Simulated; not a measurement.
# Ni2Mo4O8, PBE +U: a self-consistent calculation at fixed positions

Program: an electronic-structure code (development build), plane waves with its own PAW datasets. The cell is a known structure type with other elements put in, then strained and with its atoms displaced. It was generated, and needn't be a real material.

## Input

Lengths are in Å, energies in eV and positions fractional. Keys for the starting density, mixing and convergence are left out.

```yaml
crystal:
  lattice:
    - [-0.04299, 4.42548, 4.391074]
    - [4.452369, -0.059298, 4.407381]
    - [4.387483, 4.376902, 0.005588]
  atoms:
    - { symbol: Ni, position: [0.348632, 0.369646, 0.386559], spin: 2.0 }
    - { symbol: Ni, position: [0.638673, 0.621779, 0.640077], spin: 2.0 }
    - { symbol: Mo, position: [0.988494, 0.006985, 0.515492], spin: 2.0 }
    - { symbol: Mo, position: [0.043578, 0.482925, 0.985543], spin: 2.0 }
    - { symbol: Mo, position: [0.99475, 0.010898, 0.999135], spin: 2.0 }
    - { symbol: Mo, position: [0.530654, 0.973961, 0.988612], spin: 2.0 }
    - { symbol: O, position: [0.234494, 0.246925, 0.234126] }
    - { symbol: O, position: [0.20517, 0.765902, 0.731627] }
    - { symbol: O, position: [0.250793, 0.21723, 0.800919] }
    - { symbol: O, position: [0.740815, 0.239143, 0.770896] }
    - { symbol: O, position: [0.741881, 0.237305, 0.251188] }
    - { symbol: O, position: [0.775651, 0.761413, 0.757097] }
    - { symbol: O, position: [0.228254, 0.806588, 0.232718] }
    - { symbol: O, position: [0.777236, 0.762767, 0.218843] }
kpoints:
  mp_grid: { grid: [4, 4, 4], shift: [0.0, 0.0, 0.5] }
magnetization:
  spin_polarized: true
scf:
  occupations: { method: methfessel_paxton, width: 0.2486 }
hamiltonian:
  pseudopotentials: { kind: paw }
  xc: pbe
  hubbard:
    projectors: all-electron-ortho-atomic
    sites:
      - { species: Mo, l: d, u_eff: 3.01 }
      - { species: Ni, l: d, u_eff: 3.98 }
basis:
  ecutwfc: 420
```

## Result

- Free energy: -36026.6633 eV per cell, -2573.3331 eV per atom (its zero depends on the PAW datasets)
- Energy extrapolated to zero smearing: -36026.6711 eV per cell
- Valence electrons: 140
- k-points at the start of the run: 32
- Spin: collinear
- Total spin moment of the cell: about -0.1 μB

Electrons near each atom are the smooth valence density's integral over a sphere (radii in Å: Ni 1.38, Mo 1.40, O 0.95). The spheres may overlap, only waves up to 11 Å⁻¹ are summed, and the values aren't ionic charges. The spin moments are the program's own, from other spheres that don't overlap.

| Atom | Electrons | Spin moment, μB |
|---|---|---|
| Ni 1 | 17.22 | -1.55 |
| Ni 2 | 17.25 | 1.49 |
| Mo 3 | 12.98 | 1.35 |
| Mo 4 | 12.89 | 1.43 |
| Mo 5 | 12.88 | -1.54 |
| Mo 6 | 12.90 | -1.43 |
| O 7 | 5.78 | 0.00 |
| O 8 | 5.80 | 0.07 |
| O 9 | 5.81 | -0.03 |
| O 10 | 5.74 | 0.01 |
| O 11 | 5.66 | -0.04 |
| O 12 | 5.82 | 0.03 |
| O 13 | 5.74 | -0.03 |
| O 14 | 5.72 | 0.00 |

Long-wave Fourier components of the smooth valence density, as its integral over the cell times exp(-iG·r), in electrons:

| h k l | d, Å | Re | Im |
|---|---|---|---|
| 0 1 0 | 5.160 | 4.89 | -1.51 |
| 1 0 0 | 5.135 | 6.26 | -0.26 |
| 1 1 1 | 5.070 | -0.87 | 0.32 |
| 0 0 1 | 5.061 | 3.89 | 4.49 |
| 0 1 1 | 4.440 | -0.68 | -0.92 |
| 1 0 1 | 4.430 | -4.56 | 0.08 |
| 1 1 0 | 4.396 | -3.70 | 3.68 |
| 1 -1 0 | 3.175 | 29.0 | 2.67 |
| 1 2 1 | 3.132 | -27.5 | -5.49 |
| 0 1 -1 | 3.124 | 28.3 | 1.59 |
| 2 1 1 | 3.117 | -27.2 | 4.98 |
| 1 0 -1 | 3.116 | 27.3 | 1.05 |
| 1 1 2 | 3.099 | -27.3 | -2.97 |
| 0 2 1 | 2.697 | 31.7 | 3.92 |

This state isn't known to be the ground state.
